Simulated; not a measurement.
# Tb4O4Br4, PBE: a self-consistent calculation at fixed positions

Program: an electronic-structure code (development build), plane waves with its own PAW datasets. The cell is a known structure type with other elements put in, at an estimated volume. It was generated, and needn't be a real material.

## Input

Lengths are in Å, energies in eV and positions fractional. Keys for the starting density, mixing and convergence are left out.

```yaml
crystal:
  lattice:
    - [3.97850776, 0.0, 0.0]
    - [0.0, 7.95701552, 0.0]
    - [0.0, 0.0, 7.30425107]
  atoms:
    - { symbol: Tb, position: [0.25, 0.125, 0.15763], spin: 6.0 }
    - { symbol: Tb, position: [0.25, 0.625, 0.15763], spin: 6.0 }
    - { symbol: Tb, position: [0.75, 0.375, 0.84237], spin: 6.0 }
    - { symbol: Tb, position: [0.75, 0.875, 0.84237], spin: 6.0 }
    - { symbol: O, position: [0.75, 0.125, 0.0] }
    - { symbol: O, position: [0.75, 0.625, 0.0] }
    - { symbol: O, position: [0.25, 0.375, 0.0] }
    - { symbol: O, position: [0.25, 0.875, 0.0] }
    - { symbol: Br, position: [0.25, 0.125, 0.64087] }
    - { symbol: Br, position: [0.25, 0.625, 0.64087] }
    - { symbol: Br, position: [0.75, 0.375, 0.35913] }
    - { symbol: Br, position: [0.75, 0.875, 0.35913] }
kpoints:
  mp_grid: { grid: [5, 3, 3], shift: [0.0, 0.0, 0.5] }
magnetization:
  spin_polarized: true
scf:
  occupations: { method: fermi_dirac }
hamiltonian:
  pseudopotentials: { kind: paw }
  xc: pbe
basis:
  ecutwfc: 420
```

## Result

- Free energy: -53201.3264 eV per cell, -4433.4439 eV per atom (its zero depends on the PAW datasets)
- Energy extrapolated to zero smearing: -53201.0332 eV per cell
- Valence electrons: 128
- k-points at the start of the run: 12
- Spin: collinear
- Total spin moment of the cell: about 24.0 μB

Electrons near each atom are the smooth valence density's integral over a sphere (radii in Å: Tb 1.40, O 0.95, Br 1.40). The spheres may overlap, only waves up to 11 Å⁻¹ are summed, and the values aren't ionic charges. The spin moments are the program's own, from other spheres that don't overlap.

| Atom | Electrons | Spin moment, μB |
|---|---|---|
| Tb 1 | 16.75 | 5.82 |
| Tb 2 | 16.75 | 5.82 |
| Tb 3 | 16.75 | 5.82 |
| Tb 4 | 16.75 | 5.82 |
| O 5 | 5.72 | 0.05 |
| O 6 | 5.72 | 0.05 |
| O 7 | 5.72 | 0.05 |
| O 8 | 5.72 | 0.05 |
| Br 9 | 6.14 | 0.01 |
| Br 10 | 6.14 | 0.01 |
| Br 11 | 6.14 | 0.01 |
| Br 12 | 6.14 | 0.01 |

Long-wave Fourier components of the smooth valence density, as its integral over the cell times exp(-iG·r), in electrons:

| h k l | d, Å | Re | Im |
|---|---|---|---|
| 0 0 1 | 7.304 | 45.2 | 0.00 |
| 0 0 2 | 3.652 | -3.71 | 0.00 |
| 0 2 1 | 3.494 | -31.3 | 0.00 |
| 0 2 -1 | 3.494 | 31.3 | 0.00 |
| 1 0 1 | 3.494 | -31.2 | 0.00 |
| 1 0 -1 | 3.494 | 31.2 | 0.00 |
| 1 2 0 | 2.813 | -36.4 | 0.00 |
| 1 -2 0 | 2.813 | 36.4 | 0.00 |
| 0 2 2 | 2.690 | -47.7 | 0.00 |
| 0 2 -2 | 2.690 | 47.7 | 0.00 |
| 1 0 2 | 2.690 | -47.8 | 0.00 |
| 1 0 -2 | 2.690 | 47.8 | 0.00 |
| 1 2 1 | 2.625 | -0.66 | 0.00 |
| 1 2 -1 | 2.625 | -0.66 | 0.00 |

This state isn't known to be the ground state. An open f shell has many self-consistent states, and a run often ends in a higher one.
